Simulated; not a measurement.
# F6KYRb2, a composed functional: a self-consistent calculation at fixed positions

Program: an electronic-structure code (development build), plane waves with its own PAW datasets. The cell is a known structure type with other elements put in, then strained and with its atoms displaced. It was generated, and needn't be a real material.

## Input

Lengths are in Å, energies in eV and positions fractional. Keys for the starting density, mixing and convergence are left out.

```yaml
crystal:
  lattice:
    - [0.050223, 4.360243, 4.378325]
    - [4.405881, -0.001595, 4.430143]
    - [4.443619, 4.449799, -0.039334]
  atoms:
    - { symbol: F, position: [0.774021, 0.229682, 0.228112] }
    - { symbol: F, position: [0.225194, 0.776738, 0.240828] }
    - { symbol: F, position: [0.259493, 0.75171, 0.756356] }
    - { symbol: F, position: [0.733354, 0.239881, 0.782913] }
    - { symbol: F, position: [0.251164, 0.229693, 0.753691] }
    - { symbol: F, position: [0.752167, 0.755624, 0.246167] }
    - { symbol: K, position: [0.508345, 0.510348, 0.493803] }
    - { symbol: "Y", position: [0.994345, 0.986184, 0.018692] }
    - { symbol: Rb, position: [0.252385, 0.244527, 0.234382] }
    - { symbol: Rb, position: [0.754742, 0.748932, 0.738747] }
kpoints:
  mp_grid: { grid: [2, 2, 2], shift: [0, 0, 0] }
magnetization:
  spin_polarized: false
scf:
  occupations: { method: fermi_dirac }
hamiltonian:
  pseudopotentials: { kind: paw }
  xc:
    exchange: pbe
    correlation: pbe
    exx: { coeff: 0.451, omega: 0.233 }
basis:
  ecutwfc: 420
```

## Result

The hybrid ran on the mesh above. Its free energy and density were then corrected to a 4×4×4 mesh, by adding the change that a PBE run showed between the two meshes.

- Free energy: -16800.1199 eV per cell, -1680.0120 eV per atom (its zero depends on the PAW datasets)
- Valence electrons: 80
- k-points at the start of the run: 8
- Spin: not polarised

Electrons near each atom are the smooth valence density's integral over a sphere (radii in Å: F 0.96, K 1.40, Y 1.40, Rb 1.40). The spheres may overlap, only waves up to 11 Å⁻¹ are summed, and the values aren't ionic charges.

| Atom | Electrons |
|---|---|
| F 1 | 6.84 |
| F 2 | 6.84 |
| F 3 | 6.81 |
| F 4 | 6.80 |
| F 5 | 6.79 |
| F 6 | 6.83 |
| K 7 | 8.18 |
| Y 8 | 9.35 |
| Rb 9 | 7.46 |
| Rb 10 | 7.45 |

Long-wave Fourier components of the smooth valence density, as its integral over the cell times exp(-iG·r), in electrons:

| h k l | d, Å | Re | Im |
|---|---|---|---|
| 0 0 1 | 5.156 | 4.18 | -1.16 |
| 0 1 0 | 5.097 | 4.49 | 1.11 |
| 1 1 1 | 5.095 | 3.21 | 0.60 |
| 1 0 0 | 5.018 | 1.82 | 0.59 |
| 1 1 0 | 4.423 | 14.7 | 0.07 |
| 1 0 1 | 4.404 | 15.0 | -2.99 |
| 0 1 1 | 4.399 | 15.0 | -4.05 |
| 0 1 -1 | 3.154 | 8.58 | -0.66 |
| 1 1 2 | 3.144 | 8.53 | 1.33 |
| 1 2 1 | 3.124 | 8.36 | -1.50 |
| 1 0 -1 | 3.114 | 7.92 | 3.61 |
| 2 1 1 | 3.089 | 7.99 | -2.92 |
| 1 -1 0 | 3.082 | 8.43 | -1.44 |
| 1 0 2 | 2.686 | -1.43 | -1.05 |

This state isn't known to be the ground state.
